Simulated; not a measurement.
# S4Cu2Sc2, PBE with spin-orbit coupling: a self-consistent calculation at fixed positions

Program: an electronic-structure code (development build), plane waves with its own PAW datasets. The cell matches entry 1527295 of the Crystallography Open Database, at 1.029 times its volume per atom.

## Input

Lengths are in Å, energies in eV and positions fractional. Keys for the starting density, mixing and convergence are left out.

```yaml
crystal:
  lattice:
    - [1.88426274, 3.26363614, 0.0]
    - [5.65278823, -3.26363614, 0.0]
    - [0.0, 0.0, 6.15553757]
  atoms:
    - { symbol: S, position: [0.0, 0.3333, 0.776] }
    - { symbol: S, position: [0.5, 0.8333, 0.776] }
    - { symbol: S, position: [0.0, 0.6667, 0.2542] }
    - { symbol: S, position: [0.5, 0.1667, 0.2542] }
    - { symbol: Cu, position: [0.0, 0.3333, 0.4126], spin: 1, spin_axis: [0.0, 0.0, 1.0] }
    - { symbol: Cu, position: [0.5, 0.8333, 0.4126], spin: 1, spin_axis: [0.0, 0.0, 1.0] }
    - { symbol: Sc, position: [0.0, 0.0, 0.0] }
    - { symbol: Sc, position: [0.5, 0.5, 0.0] }
kpoints:
  mp_grid: { grid: [5, 3, 3], shift: [0.5, 0.0, 0.5] }
magnetization:
  noncollinear: true
  spin_orbit: true
scf:
  occupations: { method: fermi_dirac, width: 0.0346 }
hamiltonian:
  pseudopotentials: { kind: paw_fr }
  xc: pbe
basis:
  ecutwfc: 420
```

## Result

- Free energy: -21141.3837 eV per cell, -2642.6730 eV per atom (its zero depends on the PAW datasets)
- Energy extrapolated to zero smearing: -21141.3837 eV per cell
- Valence electrons: 84
- k-points at the start of the run: 25
- Spin: spinor wavefunctions, with every site's spin moment under 0.01 μB

Electrons near each atom are the smooth valence density's integral over a sphere (radii in Å: S 1.32, Cu 1.40, Sc 1.40). The spheres may overlap, only waves up to 11 Å⁻¹ are summed, and the values aren't ionic charges.

| Atom | Electrons |
|---|---|
| S 1 | 5.45 |
| S 2 | 5.45 |
| S 3 | 5.48 |
| S 4 | 5.48 |
| Cu 5 | 18.67 |
| Cu 6 | 18.67 |
| Sc 7 | 9.51 |
| Sc 8 | 9.51 |

Long-wave Fourier components of the smooth valence density, as its integral over the cell times exp(-iG·r), in electrons:

| h k l | d, Å | Re | Im |
|---|---|---|---|
| 0 0 1 | 6.155 | -10.2 | -18.4 |
| 0 2 0 | 3.264 | -7.78 | 26.1 |
| 1 1 0 | 3.264 | -7.76 | -26.1 |
| 1 -1 0 | 3.264 | -7.76 | 26.1 |
| 0 0 2 | 3.078 | 15.5 | 28.3 |
| 0 2 1 | 2.883 | 28.4 | -12.8 |
| 0 2 -1 | 2.883 | 19.4 | -27.8 |
| 1 1 1 | 2.883 | 19.4 | 27.8 |
| 1 1 -1 | 2.883 | 28.4 | 12.8 |
| 1 -1 1 | 2.883 | 28.4 | -12.8 |
| 1 -1 -1 | 2.883 | 19.4 | -27.8 |
| 0 2 2 | 2.239 | -13.6 | -1.63 |
| 0 2 -2 | 2.239 | 26.2 | 21.4 |
| 1 1 2 | 2.239 | 26.2 | -21.4 |

This state isn't known to be the ground state.
